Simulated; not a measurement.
# Ho2Au2GeSn, PBE: a self-consistent calculation at fixed positions

Program: an electronic-structure code (development build), plane waves with its own PAW datasets. The cell is a crystal's, with a point defect. It was generated, and needn't be a real material.

## Input

Lengths are in Å, energies in eV and positions fractional. Keys for the starting density, mixing and convergence are left out.

```yaml
crystal:
  lattice:
    - [4.506598, 0.048003, -0.041817]
    - [-2.211727, 3.739165, -0.021735]
    - [-0.068723, -0.080922, 7.280788]
  atoms:
    - { symbol: Ho, position: [0.026419, 0.039918, 0.986398] }
    - { symbol: Ho, position: [0.018097, 0.985431, 0.458712] }
    - { symbol: Au, position: [0.317998, 0.679285, 0.247423] }
    - { symbol: Au, position: [0.687993, 0.341567, 0.736599] }
    - { symbol: Ge, position: [0.347144, 0.65088, 0.663049] }
    - { symbol: Sn, position: [0.653823, 0.267691, 0.158415] }
kpoints:
  mp_grid: { grid: [5, 5, 3], shift: [0.5, 0.0, 0.5] }
magnetization:
  spin_polarized: false
scf:
  occupations: { method: fermi_dirac }
  lower_state_search: "off"
hamiltonian:
  pseudopotentials: { kind: paw }
  xc: pbe
basis:
  ecutwfc: 420
```

## Result

- Free energy: -59254.3010 eV per cell, -9875.7168 eV per atom (its zero depends on the PAW datasets)
- Energy extrapolated to zero smearing: -59253.6211 eV per cell
- Valence electrons: 108
- k-points at the start of the run: 38
- Spin: not polarised

Electrons near each atom are the smooth valence density's integral over a sphere (radii in Å: Ho 1.40, Au 1.40, Ge 1.40, Sn 1.40). The spheres may overlap, only waves up to 11 Å⁻¹ are summed, and the values aren't ionic charges.

| Atom | Electrons |
|---|---|
| Ho 1 | 19.12 |
| Ho 2 | 19.03 |
| Au 3 | 18.24 |
| Au 4 | 18.00 |
| Ge 5 | 13.06 |
| Sn 6 | 12.80 |

Long-wave Fourier components of the smooth valence density, as its integral over the cell times exp(-iG·r), in electrons:

| h k l | d, Å | Re | Im |
|---|---|---|---|
| 0 0 1 | 7.279 | -0.52 | -2.77 |
| 1 0 0 | 3.902 | 8.10 | -5.09 |
| 1 -1 0 | 3.829 | 2.92 | 1.23 |
| 0 1 0 | 3.762 | 9.61 | -2.40 |
| 0 0 2 | 3.639 | -7.31 | -10.8 |
| 1 0 -1 | 3.479 | 11.6 | 9.40 |
| 1 0 1 | 3.401 | -9.53 | 3.65 |
| 1 -1 -1 | 3.395 | -7.06 | -4.44 |
| 1 -1 1 | 3.383 | 5.52 | -1.81 |
| 0 1 -1 | 3.373 | -5.23 | -4.75 |
| 0 1 1 | 3.312 | 11.4 | -21.2 |
| 1 0 -2 | 2.699 | 34.1 | -19.9 |
| 0 1 -2 | 2.645 | 36.5 | -17.8 |
| 1 -1 -2 | 2.644 | 35.6 | -19.5 |

This state isn't known to be the ground state.
